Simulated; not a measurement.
# Na2S4Sb2, PBE0: a self-consistent calculation at fixed positions

Program: an electronic-structure code (development build), plane waves with its own PAW datasets. The cell is strained, with displaced atoms. It was generated, and needn't be a real material.

## Input

Lengths are in Å, energies in eV and positions fractional. Keys for the starting density, mixing and convergence are left out.

```yaml
crystal:
  lattice:
    - [5.920658, 0.05376, -0.060837]
    - [0.0465, 5.79596, 0.083304]
    - [-2.847594, -2.656675, 5.572152]
  atoms:
    - { symbol: Na, position: [0.368908, 0.591277, 0.711335] }
    - { symbol: Na, position: [0.584681, 0.348621, 0.226238] }
    - { symbol: S, position: [0.322625, 0.157787, 0.75697] }
    - { symbol: S, position: [0.71243, 0.916409, 0.287512] }
    - { symbol: Sb, position: [0.135252, 0.91832, 0.271679] }
    - { symbol: Sb, position: [0.921265, 0.108857, 0.77965] }
    - { symbol: S, position: [0.127345, 0.265388, 0.251472] }
    - { symbol: S, position: [0.896663, 0.652279, 0.761752] }
kpoints:
  mp_grid: { grid: [2, 2, 2], shift: [0, 0, 0] }
magnetization:
  spin_polarized: false
scf:
  occupations: { method: cold, width: 0.1103 }
hamiltonian:
  pseudopotentials: { kind: paw }
  xc: pbe0
basis:
  ecutwfc: 420
```

## Result

The hybrid ran on the mesh above. Its free energy and density were then corrected to a 4×4×3 mesh, by adding the change that a PBE run showed between the two meshes.

- Free energy: -19564.2921 eV per cell, -2445.5365 eV per atom (its zero depends on the PAW datasets)
- Valence electrons: 72
- k-points at the start of the run: 8
- Spin: not polarised

Electrons near each atom are the smooth valence density's integral over a sphere (radii in Å: Na 1.40, S 1.32, Sb 1.40). The spheres may overlap, only waves up to 11 Å⁻¹ are summed, and the values aren't ionic charges.

| Atom | Electrons |
|---|---|
| Na 1 | 8.27 |
| Na 2 | 8.29 |
| S 3 | 5.37 |
| S 4 | 5.30 |
| Sb 5 | 13.29 |
| Sb 6 | 12.90 |
| S 7 | 5.73 |
| S 8 | 5.26 |

Long-wave Fourier components of the smooth valence density, as the integral over the cell of the density times exp(-iG·r), in electrons:

| h k l | d, Å | Re | Im |
|---|---|---|---|
| 0 0 1 | 5.580 | -0.72 | -0.14 |
| 0 1 0 | 5.272 | 12.2 | -6.15 |
| 1 0 0 | 5.259 | 10.3 | -5.25 |
| 1 0 -1 | 5.201 | 4.12 | -0.30 |
| 0 1 -1 | 5.010 | -0.40 | 2.15 |
| 1 1 -1 | 4.171 | 0.82 | 1.00 |
| 1 -1 0 | 4.104 | 14.1 | -1.23 |
| 1 1 0 | 3.432 | 20.8 | 0.50 |
| 1 -1 -1 | 3.363 | 20.2 | -1.88 |
| 1 1 -2 | 3.257 | -20.9 | 0.72 |
| 1 -1 1 | 3.253 | -20.2 | 0.15 |
| 0 1 1 | 3.221 | 0.14 | -8.64 |
| 1 0 1 | 3.169 | -0.28 | 5.71 |
| 1 0 -2 | 3.131 | -3.65 | -4.17 |

This state isn't known to be the ground state.
